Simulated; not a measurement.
# ErAg3, PBE: a self-consistent calculation at fixed positions

Program: an electronic-structure code (development build), plane waves with its own PAW datasets. The cell is a known structure type with other elements put in, at an estimated volume. It was generated, and needn't be a real material.

## Input

Lengths are in Å, energies in eV and positions fractional. Keys for the starting density, mixing and convergence are left out.

```yaml
crystal:
  lattice:
    - [4.29425, 0.0, 0.0]
    - [0.0, 4.29425, 0.0]
    - [0.0, 0.0, 4.29425]
  atoms:
    - { symbol: Er, position: [0.0, 0.0, 0.0] }
    - { symbol: Ag, position: [0.0, 0.5, 0.5] }
    - { symbol: Ag, position: [0.5, 0.0, 0.5] }
    - { symbol: Ag, position: [0.5, 0.5, 0.0] }
kpoints:
  mp_grid: { grid: [4, 4, 4], shift: [0.5, 0.5, 0.5] }
magnetization:
  spin_polarized: false
scf:
  occupations: { method: cold, width: 0.0456 }
  lower_state_search: "off"
hamiltonian:
  pseudopotentials: { kind: paw }
  xc: pbe
basis:
  ecutwfc: 420
```

## Result

- Free energy: -34857.7575 eV per cell, -8714.4394 eV per atom (its zero depends on the PAW datasets)
- Energy extrapolated to zero smearing: -34857.7552 eV per cell
- Valence electrons: 79
- k-points at the start of the run: 4
- Spin: not polarised

Electrons near each atom are the smooth valence density's integral over a sphere (radii in Å: Er 1.40, Ag 1.40). The spheres may overlap, only waves up to 11 Å⁻¹ are summed, and the values aren't ionic charges.

| Atom | Electrons |
|---|---|
| Er 1 | 20.06 |
| Ag 2 | 18.09 |
| Ag 3 | 18.09 |
| Ag 4 | 18.09 |

Long-wave Fourier components of the smooth valence density, as its integral over the cell times exp(-iG·r), in electrons:

| h k l | d, Å | Re | Im |
|---|---|---|---|
| 0 0 1 | 4.294 | 2.07 | 0.00 |
| 0 1 0 | 4.294 | 2.07 | 0.00 |
| 1 0 0 | 4.294 | 2.07 | 0.00 |
| 0 1 1 | 3.037 | 1.97 | 0.00 |
| 0 1 -1 | 3.037 | 1.97 | 0.00 |
| 1 0 1 | 3.037 | 1.97 | 0.00 |
| 1 0 -1 | 3.037 | 1.97 | 0.00 |
| 1 1 0 | 3.037 | 1.97 | 0.00 |
| 1 -1 0 | 3.037 | 1.97 | 0.00 |
| 1 1 1 | 2.479 | 44.8 | 0.00 |
| 1 1 -1 | 2.479 | 44.8 | 0.00 |
| 1 -1 1 | 2.479 | 44.8 | 0.00 |
| 1 -1 -1 | 2.479 | 44.8 | 0.00 |
| 0 0 2 | 2.147 | 38.6 | 0.00 |

A later search on this cell and these settings reached a state 1.8 meV per atom lower, so the state above isn't the ground state.
